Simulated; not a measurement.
# Be2V4O8, PBE +U: a self-consistent calculation at fixed positions

Program: an electronic-structure code (development build), plane waves with its own PAW datasets. The cell is a known structure type with other elements put in, at an estimated volume. It was generated, and needn't be a real material.

## Input

Lengths are in Å, energies in eV and positions fractional. Keys for the starting density, mixing and convergence are left out.

```yaml
crystal:
  lattice:
    - [0.0, 3.96906707, 3.96906707]
    - [3.96906707, 0.0, 3.96906707]
    - [3.96906707, 3.96906707, 0.0]
  atoms:
    - { symbol: Be, position: [0.0, 0.0, 0.0], spin: 0.0 }
    - { symbol: Be, position: [0.25, 0.25, 0.25], spin: 0.0 }
    - { symbol: V, position: [0.625, 0.625, 0.625], spin: 2.0 }
    - { symbol: V, position: [0.125, 0.625, 0.625], spin: 2.0 }
    - { symbol: V, position: [0.625, 0.625, 0.125], spin: 2.0 }
    - { symbol: V, position: [0.625, 0.125, 0.625], spin: 2.0 }
    - { symbol: O, position: [0.376, 0.376, 0.376], spin: 0.0 }
    - { symbol: O, position: [0.378, 0.874, 0.874], spin: 0.0 }
    - { symbol: O, position: [0.376, 0.376, 0.872], spin: 0.0 }
    - { symbol: O, position: [0.874, 0.378, 0.874], spin: 0.0 }
    - { symbol: O, position: [0.872, 0.376, 0.376], spin: 0.0 }
    - { symbol: O, position: [0.874, 0.874, 0.874], spin: 0.0 }
    - { symbol: O, position: [0.376, 0.872, 0.376], spin: 0.0 }
    - { symbol: O, position: [0.874, 0.874, 0.378], spin: 0.0 }
kpoints:
  mp_grid: { grid: [4, 4, 4], shift: [0.0, 0.0, 0.0] }
magnetization:
  spin_polarized: true
scf:
  occupations: { method: gaussian, width: 0.0293 }
  lower_state_search: full
hamiltonian:
  pseudopotentials: { kind: paw }
  xc: pbe
  hubbard:
    projectors: all-electron-ortho-atomic
    sites: [{ species: V, l: d, u: 5.14, j: 0.67 }]
basis:
  ecutwfc: 420
```

## Result

- Free energy: -16375.9377 eV per cell, -1169.7098 eV per atom (its zero depends on the PAW datasets)
- Energy extrapolated to zero smearing: -16375.9377 eV per cell
- Valence electrons: 104
- k-points at the start of the run: 36 (the crystal's symmetry wasn't imposed)
- Spin: collinear
- Total spin moment of the cell: about 0.0 μB

Electrons near each atom are the smooth valence density's integral over a sphere (radii in Å: Be 1.31, V 1.40, O 0.95). The spheres may overlap, only waves up to 11 Å⁻¹ are summed, and the values aren't ionic charges. The spin moments are the program's own, from other spheres that don't overlap.

| Atom | Electrons | Spin moment, μB |
|---|---|---|
| Be 1 | 3.28 | 0.00 |
| Be 2 | 3.28 | 0.00 |
| V 3 | 13.22 | -1.46 |
| V 4 | 13.21 | -1.45 |
| V 5 | 13.22 | 1.46 |
| V 6 | 13.21 | 1.45 |
| O 7 | 5.86 | 0.01 |
| O 8 | 5.85 | -0.01 |
| O 9 | 5.86 | -0.01 |
| O 10 | 5.85 | 0.01 |
| O 11 | 5.85 | -0.01 |
| O 12 | 5.86 | 0.01 |
| O 13 | 5.85 | 0.01 |
| O 14 | 5.86 | -0.01 |

Long-wave Fourier components of the smooth valence density, as its integral over the cell times exp(-iG·r), in electrons:

| h k l | d, Å | Re | Im |
|---|---|---|---|
| 0 0 1 | 4.583 | -13.8 | 13.8 |
| 0 1 0 | 4.583 | -13.8 | 13.8 |
| 1 0 0 | 4.583 | -13.8 | 13.8 |
| 1 1 1 | 4.583 | -13.8 | -13.8 |
| 1 1 0 | 3.969 | 0.00 | 0.05 |
| 0 1 -1 | 2.807 | 0.84 | 0.00 |
| 1 0 -1 | 2.807 | 0.81 | 0.00 |
| 1 1 2 | 2.807 | 0.80 | 0.00 |
| 1 2 1 | 2.807 | 0.81 | 0.00 |
| 1 -1 0 | 2.807 | 0.87 | 0.00 |
| 2 1 1 | 2.807 | 0.84 | 0.00 |
| 0 1 2 | 2.393 | 9.93 | 9.93 |
| 0 2 1 | 2.393 | 9.84 | 9.84 |
| 1 0 2 | 2.393 | 9.95 | 9.95 |

This state isn't known to be the ground state.
